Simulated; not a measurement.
# V2O6Ca2, r2SCAN +U: a self-consistent calculation at fixed positions

Program: an electronic-structure code (development build), plane waves with its own PAW datasets. The cell is a known structure type with other elements put in, at an estimated volume. It was generated, and needn't be a real material.

## Input

Lengths are in Å, energies in eV and positions fractional. Keys for the starting density, mixing and convergence are left out.

```yaml
crystal:
  lattice:
    - [3.97242073, 0.0, 0.0]
    - [0.0, 3.97242073, 0.0]
    - [0.0, 0.0, 7.94484146]
  atoms:
    - { symbol: V, position: [0.0, 0.0, 0.0], spin: 1.0 }
    - { symbol: V, position: [0.0, 0.0, 0.5], spin: 1.0 }
    - { symbol: O, position: [0.5, 0.0, 0.0] }
    - { symbol: O, position: [0.5, 0.0, 0.5] }
    - { symbol: O, position: [0.0, 0.5, 0.0] }
    - { symbol: O, position: [0.0, 0.5, 0.5] }
    - { symbol: O, position: [0.0, 0.0, 0.25] }
    - { symbol: O, position: [0.0, 0.0, 0.75] }
    - { symbol: Ca, position: [0.5, 0.5, 0.25] }
    - { symbol: Ca, position: [0.5, 0.5, 0.75] }
kpoints:
  mp_grid: { grid: [5, 5, 3], shift: [0.0, 0.0, 0.5] }
magnetization:
  spin_polarized: true
scf:
  occupations: { method: fermi_dirac, width: 0.0756 }
hamiltonian:
  pseudopotentials: { kind: paw }
  xc: r2scan
  hubbard:
    projectors: all-electron-ortho-atomic
    sites: [{ species: V, l: d, u_eff: 3.4 }]
basis:
  ecutwfc: 500
```

## Result

- Free energy: -12896.0279 eV per cell, -1289.6028 eV per atom (its zero depends on the PAW datasets)
- Energy extrapolated to zero smearing: -12896.0271 eV per cell
- Valence electrons: 82
- k-points at the start of the run: 38 (the crystal's symmetry wasn't imposed)
- Spin: collinear
- Total spin moment of the cell: about 2.0 μB

Electrons near each atom are the smooth valence density's integral over a sphere (radii in Å: V 1.40, O 0.95, Ca 1.40). The spheres may overlap, only waves up to 11 Å⁻¹ are summed, and the values aren't ionic charges. The spin moments are the program's own, from other spheres that don't overlap.

| Atom | Electrons | Spin moment, μB |
|---|---|---|
| V 1 | 12.73 | 0.90 |
| V 2 | 12.73 | 0.90 |
| O 3 | 5.71 | -0.04 |
| O 4 | 5.71 | -0.04 |
| O 5 | 5.71 | -0.04 |
| O 6 | 5.71 | -0.04 |
| O 7 | 5.71 | -0.02 |
| O 8 | 5.71 | -0.02 |
| Ca 9 | 8.25 | 0.00 |
| Ca 10 | 8.25 | 0.00 |

Long-wave Fourier components of the smooth valence density, as its integral over the cell times exp(-iG·r), in electrons:

| h k l | d, Å | Re | Im |
|---|---|---|---|
| 0 0 2 | 3.972 | 15.8 | 0.00 |
| 0 1 0 | 3.972 | 16.0 | 0.00 |
| 1 0 0 | 3.972 | 16.0 | 0.00 |
| 0 1 2 | 2.809 | 17.2 | 0.00 |
| 0 1 -2 | 2.809 | 17.2 | 0.00 |
| 1 0 2 | 2.809 | 17.2 | 0.00 |
| 1 0 -2 | 2.809 | 17.2 | 0.00 |
| 1 1 0 | 2.809 | 17.2 | 0.00 |
| 1 -1 0 | 2.809 | 17.2 | 0.00 |
| 1 1 1 | 2.648 | 0.11 | 0.00 |
| 1 1 -1 | 2.648 | 0.11 | 0.00 |
| 1 -1 1 | 2.648 | -0.11 | 0.00 |
| 1 -1 -1 | 2.648 | -0.11 | 0.00 |
| 1 1 2 | 2.293 | -17.2 | 0.00 |

This state isn't known to be the ground state.
